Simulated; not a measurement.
# Mo4Rh6, r2SCAN: a self-consistent calculation at fixed positions

Program: an electronic-structure code (development build), plane waves with its own PAW datasets. The cell is a known structure type with other elements put in, at an estimated volume. It was generated, and needn't be a real material.

## Input

Lengths are in Å, energies in eV and positions fractional. Keys for the starting density, mixing and convergence are left out.

```yaml
crystal:
  lattice:
    - [5.61651351, 0.0, 0.0]
    - [-2.80825726, 4.86404452, 0.0]
    - [-2.80825726, 1.62134851, 5.17617929]
  atoms:
    - { symbol: Mo, position: [0.33, 0.67, 0.99] }
    - { symbol: Mo, position: [0.67, 0.33, 0.01] }
    - { symbol: Mo, position: [0.0, 0.0, 0.0] }
    - { symbol: Rh, position: [0.588, 0.748, 0.753] }
    - { symbol: Rh, position: [0.252, 0.087, 0.753] }
    - { symbol: Rh, position: [0.913, 0.412, 0.753] }
    - { symbol: Rh, position: [0.412, 0.252, 0.247] }
    - { symbol: Rh, position: [0.748, 0.913, 0.247] }
    - { symbol: Rh, position: [0.087, 0.588, 0.247] }
    - { symbol: Mo, position: [0.5, 0.5, 0.5] }
kpoints:
  mp_grid: { grid: [4, 4, 4], shift: [0.0, 0.0, 0.5] }
magnetization:
  spin_polarized: false
scf:
  occupations: { method: methfessel_paxton, width: 0.2829 }
  lower_state_search: "off"
hamiltonian:
  pseudopotentials: { kind: paw }
  xc: r2scan
basis:
  ecutwfc: 500
```

## Result

- Free energy: -58344.8537 eV per cell, -5834.4854 eV per atom (its zero depends on the PAW datasets)
- Energy extrapolated to zero smearing: -58344.8523 eV per cell
- Valence electrons: 158
- k-points at the start of the run: 12
- Spin: not polarised

Electrons near each atom are the smooth valence density's integral over a sphere (radii in Å: Mo 1.40, Rh 1.40). The spheres may overlap, only waves up to 11 Å⁻¹ are summed, and the values aren't ionic charges.

| Atom | Electrons |
|---|---|
| Mo 1 | 14.14 |
| Mo 2 | 14.14 |
| Mo 3 | 14.12 |
| Rh 4 | 17.23 |
| Rh 5 | 17.23 |
| Rh 6 | 17.23 |
| Rh 7 | 17.23 |
| Rh 8 | 17.23 |
| Rh 9 | 17.23 |
| Mo 10 | 14.21 |

Long-wave Fourier components of the smooth valence density, as its integral over the cell times exp(-iG·r), in electrons:

| h k l | d, Å | Re | Im |
|---|---|---|---|
| 0 0 1 | 5.176 | 24.1 | 0.00 |
| 0 1 0 | 4.642 | -10.6 | 0.00 |
| 1 0 0 | 4.642 | -10.6 | 0.00 |
| 1 -1 -1 | 4.642 | -10.6 | 0.00 |
| 0 1 1 | 4.122 | 10.5 | 0.00 |
| 1 0 -1 | 4.122 | 10.5 | 0.00 |
| 1 -1 0 | 4.122 | 10.5 | 0.00 |
| 0 1 -1 | 3.034 | 7.97 | 0.00 |
| 1 0 1 | 3.034 | 7.97 | 0.00 |
| 1 -1 -2 | 3.034 | 7.97 | 0.00 |
| 1 1 0 | 2.808 | -1.43 | 0.00 |
| 1 -2 -1 | 2.808 | -1.43 | 0.00 |
| 2 -1 -1 | 2.808 | -1.43 | 0.00 |
| 0 1 2 | 2.618 | -7.51 | 0.00 |

This state isn't known to be the ground state.
